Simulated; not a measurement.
# O, a composed functional: a self-consistent calculation at fixed positions

Program: an electronic-structure code (development build), plane waves with its own PAW datasets. The system is an isolated atom, molecule or cluster in a periodic box.

## Input

Lengths are in Å, energies in eV and positions fractional. Keys for the starting density, mixing and convergence are left out.

```yaml
crystal:
  lattice:
    - [11.442979, 0.0, 0.0]
    - [0.0, 9.083399, 0.0]
    - [0.0, 0.0, 9.740273]
  atoms:
    - { symbol: O, position: [0.454912, 0.10312, 0.502429] }
kpoints:
  mp_grid: { grid: [1, 1, 1], shift: [0.0, 0.0, 0.0] }
magnetization:
  spin_polarized: false
scf:
  occupations: { method: fermi_dirac }
  lower_state_search: "off"
hamiltonian:
  pseudopotentials: { kind: paw }
  xc:
    exchange: { pbe: { weight: 1.0, kappa: 0.71, mu: 0.1185 } }
    correlation: pbe
basis:
  ecutwfc: 420
```

## Result

- Free energy: -551.5403 eV per cell, -551.5403 eV per atom (its zero depends on the PAW datasets)
- Energy extrapolated to zero smearing: -551.3494 eV per cell
- Valence electrons: 6
- k-points at the start of the run: 1
- Spin: not polarised

Electrons near each atom are the smooth valence density's integral over a sphere (radii in Å: O 0.95). The spheres may overlap, only waves up to 11 Å⁻¹ are summed, and the values aren't ionic charges.

| Atom | Electrons |
|---|---|
| O 1 | 5.00 |

Long-wave Fourier components of the smooth valence density, as its integral over the cell times exp(-iG·r), in electrons:

| h k l | d, Å | Re | Im |
|---|---|---|---|
| 1 0 0 | 11.443 | -5.61 | -1.63 |
| 0 0 1 | 9.740 | -5.78 | 0.09 |
| 0 1 0 | 9.083 | 4.58 | -3.47 |
| 1 0 1 | 7.417 | 5.42 | 1.49 |
| 1 0 -1 | 7.417 | 5.38 | 1.65 |
| 1 1 0 | 7.114 | -5.23 | 1.99 |
| 1 -1 0 | 7.114 | -3.34 | -4.49 |
| 0 1 1 | 6.643 | -4.37 | 3.41 |
| 0 1 -1 | 6.643 | -4.47 | 3.28 |
| 1 1 1 | 5.745 | 5.01 | -2.00 |
| 1 1 -1 | 5.745 | 5.07 | -1.85 |
| 1 -1 1 | 5.745 | 3.29 | 4.28 |
| 1 -1 -1 | 5.745 | 3.15 | 4.38 |
| 2 0 0 | 5.721 | 4.55 | 2.89 |

This state isn't known to be the ground state.
